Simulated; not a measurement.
# ZrZn3, PBEsol: a self-consistent calculation at fixed positions

Program: an electronic-structure code (development build), plane waves with its own PAW datasets. The cell is a known structure type with other elements put in, at an estimated volume, with no exact symmetry. It was generated, and needn't be a real material.

## Input

Lengths are in Å, energies in eV and positions fractional. Keys for the starting density, mixing and convergence are left out.

```yaml
crystal:
  lattice:
    - [-0.05578674, 3.15894225, 3.13444735]
    - [3.13596658, 0.00951254, 3.06914808]
    - [3.16981259, 3.127488, -0.02433248]
  atoms:
    - { symbol: Zr, position: [0.938457, 0.9617, 0.012186] }
    - { symbol: Zn, position: [0.484658, 0.531304, 0.441662] }
    - { symbol: Zn, position: [0.267138, 0.199205, 0.232902] }
    - { symbol: Zn, position: [0.752423, 0.724423, 0.729207] }
kpoints:
  mp_grid: { grid: [5, 5, 5], shift: [0.0, 0.0, 0.5] }
magnetization:
  spin_polarized: false
scf:
  occupations: { method: fermi_dirac, width: 0.0311 }
  lower_state_search: "off"
hamiltonian:
  pseudopotentials: { kind: paw }
  xc: pbesol
basis:
  ecutwfc: 420
```

## Result

- Free energy: -13971.4540 eV per cell, -3492.8635 eV per atom (its zero depends on the PAW datasets)
- Energy extrapolated to zero smearing: -13971.4516 eV per cell
- Valence electrons: 48
- k-points at the start of the run: 63
- Spin: not polarised

Electrons near each atom are the smooth valence density's integral over a sphere (radii in Å: Zr 1.40, Zn 1.40). The spheres may overlap, only waves up to 11 Å⁻¹ are summed, and the values aren't ionic charges.

| Atom | Electrons |
|---|---|
| Zr 1 | 10.24 |
| Zn 2 | 11.46 |
| Zn 3 | 11.65 |
| Zn 4 | 11.64 |

Long-wave Fourier components of the smooth valence density, as its integral over the cell times exp(-iG·r), in electrons:

| h k l | d, Å | Re | Im |
|---|---|---|---|
| 1 0 0 | 3.689 | -3.41 | 1.97 |
| 0 0 1 | 3.640 | -1.67 | -3.95 |
| 1 1 1 | 3.603 | -3.23 | 1.23 |
| 0 1 0 | 3.588 | -0.71 | 3.88 |
| 0 1 1 | 3.180 | -1.45 | -3.63 |
| 1 0 1 | 3.138 | -3.60 | 4.80 |
| 1 1 0 | 3.113 | -3.44 | -0.26 |
| 1 0 -1 | 2.257 | 23.9 | -2.66 |
| 1 -1 0 | 2.241 | 23.6 | -1.52 |
| 1 1 2 | 2.226 | 21.6 | 11.4 |
| 2 1 1 | 2.224 | 22.1 | 8.69 |
| 0 1 -1 | 2.196 | 22.8 | -0.86 |
| 1 2 1 | 2.193 | 21.1 | 10.0 |
| 1 -1 -1 | 1.933 | -1.97 | 0.50 |

This state isn't known to be the ground state.
